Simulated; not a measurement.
# F2Ge2Sn2, revPBE with spin-orbit coupling: a self-consistent calculation at fixed positions

Program: an electronic-structure code (development build), plane waves with its own PAW datasets. The cell is a known structure type with other elements put in, then strained and with its atoms displaced. It was generated, and needn't be a real material.

## Input

Lengths are in Å, energies in eV and positions fractional. Keys for the starting density, mixing and convergence are left out.

```yaml
crystal:
  lattice:
    - [4.369346, 0.012031, -0.004309]
    - [-2.174254, 3.777246, 0.012747]
    - [-0.007, 0.019872, 7.136154]
  atoms:
    - { symbol: F, position: [0.326773, 0.660802, 0.053655] }
    - { symbol: F, position: [0.735215, 0.352408, 0.593567] }
    - { symbol: Ge, position: [0.344411, 0.656021, 0.464824] }
    - { symbol: Ge, position: [0.580043, 0.300122, 0.945535] }
    - { symbol: Sn, position: [0.958806, 0.014407, 0.283294] }
    - { symbol: Sn, position: [0.025478, 0.020335, 0.774313] }
kpoints:
  mp_grid: { grid: [5, 5, 3], shift: [0.5, 0.5, 0.0] }
magnetization:
  noncollinear: true
  spin_orbit: true
scf:
  occupations: { method: fermi_dirac, width: 0.0179 }
hamiltonian:
  pseudopotentials: { kind: paw_fr }
  xc: revpbe
basis:
  ecutwfc: 420
```

## Result

- Free energy: -22279.4431 eV per cell, -3713.2405 eV per atom (its zero depends on the PAW datasets)
- Energy extrapolated to zero smearing: -22279.4414 eV per cell
- Valence electrons: 70
- k-points at the start of the run: 38
- Spin: spinor wavefunctions, with every site's spin moment under 0.01 μB

Electrons near each atom are the smooth valence density's integral over a sphere (radii in Å: F 0.96, Ge 1.40, Sn 1.40). The spheres may overlap, only waves up to 11 Å⁻¹ are summed, and the values aren't ionic charges.

| Atom | Electrons |
|---|---|
| F 1 | 6.62 |
| F 2 | 6.64 |
| Ge 3 | 12.61 |
| Ge 4 | 12.66 |
| Sn 5 | 12.12 |
| Sn 6 | 12.17 |

Long-wave Fourier components of the smooth valence density, as its integral over the cell times exp(-iG·r), in electrons:

| h k l | d, Å | Re | Im |
|---|---|---|---|
| 0 0 1 | 7.136 | -0.40 | 3.09 |
| 1 0 0 | 3.793 | -0.05 | -2.18 |
| 0 1 0 | 3.783 | 2.97 | -3.07 |
| 1 -1 0 | 3.775 | 5.07 | 3.55 |
| 0 0 2 | 3.568 | 7.28 | 8.59 |
| 1 0 1 | 3.351 | -10.1 | 1.58 |
| 0 1 1 | 3.350 | 11.6 | -9.50 |
| 1 0 -1 | 3.348 | -0.54 | 3.42 |
| 1 -1 -1 | 3.343 | -10.1 | -10.7 |
| 0 1 -1 | 3.335 | -7.58 | -8.19 |
| 1 -1 1 | 3.330 | 14.8 | -11.8 |
| 0 1 2 | 2.603 | -21.3 | 9.01 |
| 1 0 2 | 2.600 | -23.3 | -5.67 |
| 1 -1 -2 | 2.599 | -21.3 | -6.74 |

This state isn't known to be the ground state.
